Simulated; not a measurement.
# LiSn2Pd, a composed functional: a self-consistent calculation at fixed positions

Program: an electronic-structure code (development build), plane waves with its own PAW datasets. The cell is a known structure type with other elements put in, then strained and with its atoms displaced. It was generated, and needn't be a real material.

## Input

Lengths are in Å, energies in eV and positions fractional. Keys for the starting density, mixing and convergence are left out.

```yaml
crystal:
  lattice:
    - [0.108721, 3.19928, 3.190447]
    - [3.344992, -0.055374, 3.354542]
    - [3.270591, 3.288975, 0.019027]
  atoms:
    - { symbol: Li, position: [0.007138, 0.998977, 0.99806] }
    - { symbol: Sn, position: [0.247415, 0.255251, 0.244694] }
    - { symbol: Sn, position: [0.736336, 0.722621, 0.742836] }
    - { symbol: Pd, position: [0.473828, 0.520744, 0.479978], spin: 1.0 }
kpoints:
  mp_grid: { grid: [3, 3, 3], shift: [0, 0, 0] }
magnetization:
  spin_polarized: true
scf:
  occupations: { method: fermi_dirac, width: 0.017 }
hamiltonian:
  pseudopotentials: { kind: paw }
  xc:
    exchange: pbe
    correlation: pbe
    exx: { coeff: 0.316, omega: 0.338 }
basis:
  ecutwfc: 420
```

## Result

The hybrid ran on the mesh above. Its free energy and density were then corrected to a 5×5×5 mesh, by adding the change that a PBE run showed between the two meshes.

- Free energy: -19240.9773 eV per cell, -4810.2443 eV per atom (its zero depends on the PAW datasets)
- Valence electrons: 49
- k-points at the start of the run: 14
- Spin: collinear, with every site's spin moment under 0.01 μB

Electrons near each atom are the smooth valence density's integral over a sphere (radii in Å: Li 1.40, Sn 1.40, Pd 1.40). The spheres may overlap, only waves up to 11 Å⁻¹ are summed, and the values aren't ionic charges.

| Atom | Electrons |
|---|---|
| Li 1 | 2.91 |
| Sn 2 | 12.32 |
| Sn 3 | 12.35 |
| Pd 4 | 17.51 |

Long-wave Fourier components of the smooth valence density, as its integral over the cell times exp(-iG·r), in electrons:

| h k l | d, Å | Re | Im |
|---|---|---|---|
| 0 1 0 | 3.879 | -13.6 | 1.67 |
| 1 1 1 | 3.793 | -8.68 | -1.81 |
| 0 0 1 | 3.763 | -11.5 | -1.69 |
| 1 0 0 | 3.627 | -11.8 | -2.33 |
| 1 0 1 | 3.269 | -3.51 | 1.93 |
| 1 1 0 | 3.257 | -2.79 | -1.74 |
| 0 1 1 | 3.249 | -2.84 | -1.90 |
| 1 2 1 | 2.368 | 23.1 | 3.06 |
| 0 1 -1 | 2.361 | 23.3 | -1.98 |
| 1 1 2 | 2.319 | 22.4 | 4.98 |
| 1 -1 0 | 2.291 | 22.4 | 2.29 |
| 2 1 1 | 2.257 | 21.5 | 5.17 |
| 1 0 -1 | 2.238 | 22.1 | 0.39 |
| 1 2 0 | 2.018 | -3.48 | 1.14 |

This state isn't known to be the ground state.
